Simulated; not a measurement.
# RbO2Yb, a composed functional: a self-consistent calculation at fixed positions

Program: an electronic-structure code (development build), plane waves with its own PAW datasets. The cell is strained, with displaced atoms. It was generated, and needn't be a real material.

## Input

Lengths are in Å, energies in eV and positions fractional. Keys for the starting density, mixing and convergence are left out.

```yaml
crystal:
  lattice:
    - [1.638619, 2.983402, -0.040557]
    - [-1.773358, 3.061194, -0.036942]
    - [0.038113, -2.099018, 6.36635]
  atoms:
    - { symbol: Rb, position: [0.972044, 0.003178, 0.995796], spin: 0.0 }
    - { symbol: O, position: [0.218401, 0.209956, 0.685752], spin: 0.0 }
    - { symbol: O, position: [0.708477, 0.757669, 0.314926], spin: 0.0 }
    - { symbol: Yb, position: [0.491581, 0.468746, 0.487041], spin: 1.0 }
kpoints:
  mp_grid: { grid: [6, 6, 3], shift: [0, 0, 0] }
magnetization:
  spin_polarized: true
scf:
  occupations: { method: fermi_dirac }
hamiltonian:
  pseudopotentials: { kind: paw }
  xc: { preset: r2scan0, exx: 0.148 }
basis:
  ecutwfc: 500
```

## Result

- Free energy: -18222.9452 eV per cell, -4555.7363 eV per atom (its zero depends on the PAW datasets)
- Energy extrapolated to zero smearing: -18222.9452 eV per cell
- Valence electrons: 45
- k-points at the start of the run: 56
- Spin: collinear
- Total spin moment of the cell: about 1.0 μB

Electrons near each atom are the smooth valence density's integral over a sphere (radii in Å: Rb 1.40, O 0.95, Yb 1.40). The spheres may overlap, only waves up to 11 Å⁻¹ are summed, and the values aren't ionic charges. The spin moments are the program's own, from other spheres that don't overlap.

| Atom | Electrons | Spin moment, μB |
|---|---|---|
| Rb 1 | 7.55 | 0.00 |
| O 2 | 5.70 | 0.01 |
| O 3 | 5.74 | 0.01 |
| Yb 4 | 21.99 | 0.97 |

Long-wave Fourier components of the smooth valence density, as its integral over the cell times exp(-iG·r), in electrons:

| h k l | d, Å | Re | Im |
|---|---|---|---|
| 0 0 1 | 6.339 | -18.7 | -1.51 |
| 0 0 2 | 3.169 | 14.4 | 2.98 |
| 1 1 -1 | 2.994 | -9.35 | -1.32 |
| 0 1 0 | 2.985 | -10.3 | -3.10 |
| 0 1 -1 | 2.894 | 11.1 | 0.74 |
| 1 0 0 | 2.873 | -12.2 | -0.20 |
| 1 1 0 | 2.856 | 10.8 | 1.60 |
| 1 0 -1 | 2.797 | 11.6 | -1.71 |
| 1 1 -2 | 2.579 | 24.0 | 3.73 |
| 0 1 1 | 2.542 | 24.2 | 4.71 |
| 1 0 1 | 2.467 | 24.3 | 4.20 |
| 0 1 -2 | 2.381 | -6.40 | -0.18 |
| 1 1 1 | 2.335 | -6.71 | -2.74 |
| 1 0 -2 | 2.330 | -5.51 | 3.11 |

This state isn't known to be the ground state.
